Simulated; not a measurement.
# Ru2BrSi2, a composed functional: a self-consistent calculation at fixed positions

Program: an electronic-structure code (development build), plane waves with its own PAW datasets. The cell is a known structure type with other elements put in, then strained and with its atoms displaced. It was generated, and needn't be a real material.

## Input

Lengths are in Å, energies in eV and positions fractional. Keys for the starting density, mixing and convergence are left out.

```yaml
crystal:
  lattice:
    - [-0.138619, 4.3056, -0.061682]
    - [4.15414, -0.138619, -0.067625]
    - [2.0857, 2.154581, -4.862857]
  atoms:
    - { symbol: Ru, position: [0.760369, 0.252628, 0.475565] }
    - { symbol: Ru, position: [0.261885, 0.750679, 0.486437] }
    - { symbol: Br, position: [0.988097, 2.5e-05, 0.01315] }
    - { symbol: Si, position: [0.393164, 0.38795, 0.232777] }
    - { symbol: Si, position: [0.633048, 0.630023, 0.745424] }
kpoints:
  mp_grid: { grid: [3, 3, 2], shift: [0, 0, 0] }
magnetization:
  spin_polarized: false
scf:
  occupations: { method: cold, width: 0.1357 }
hamiltonian:
  pseudopotentials: { kind: paw }
  xc:
    exchange: pbe
    correlation: pbe
    exx: { coeff: 0.253, omega: 0.19 }
basis:
  ecutwfc: 420
```

## Result

The hybrid ran on the mesh above. Its free energy and density were then corrected to a 5×5×4 mesh, by adding the change that a PBE run showed between the two meshes.

- Free energy: -15817.5694 eV per cell, -3163.5139 eV per atom (its zero depends on the PAW datasets)
- Valence electrons: 47
- k-points at the start of the run: 10
- Spin: not polarised

Electrons near each atom are the smooth valence density's integral over a sphere (radii in Å: Ru 1.40, Br 1.40, Si 1.40). The spheres may overlap, only waves up to 11 Å⁻¹ are summed, and the values aren't ionic charges.

| Atom | Electrons |
|---|---|
| Ru 1 | 15.25 |
| Ru 2 | 15.25 |
| Br 3 | 5.94 |
| Si 4 | 3.76 |
| Si 5 | 3.66 |

Long-wave Fourier components of the smooth valence density, as its integral over the cell times exp(-iG·r), in electrons:

| h k l | d, Å | Re | Im |
|---|---|---|---|
| 0 0 1 | 4.795 | -20.7 | -3.43 |
| 1 0 1 | 3.967 | 2.29 | 0.06 |
| 1 0 0 | 3.877 | 1.21 | 0.51 |
| 0 1 1 | 3.853 | 0.71 | -0.41 |
| 0 1 0 | 3.759 | 1.25 | 0.14 |
| 1 -1 0 | 3.087 | -14.7 | 1.35 |
| 1 1 1 | 2.889 | -14.2 | -0.91 |
| 1 0 2 | 2.603 | 1.77 | -0.34 |
| 1 -1 -1 | 2.600 | 18.5 | -2.65 |
| 1 -1 1 | 2.592 | 18.6 | 0.96 |
| 0 1 2 | 2.574 | 3.83 | -0.06 |
| 1 0 -1 | 2.528 | 2.25 | 0.26 |
| 1 1 2 | 2.525 | 17.8 | 2.38 |
| 0 1 -1 | 2.491 | 3.19 | -0.05 |

This state isn't known to be the ground state.
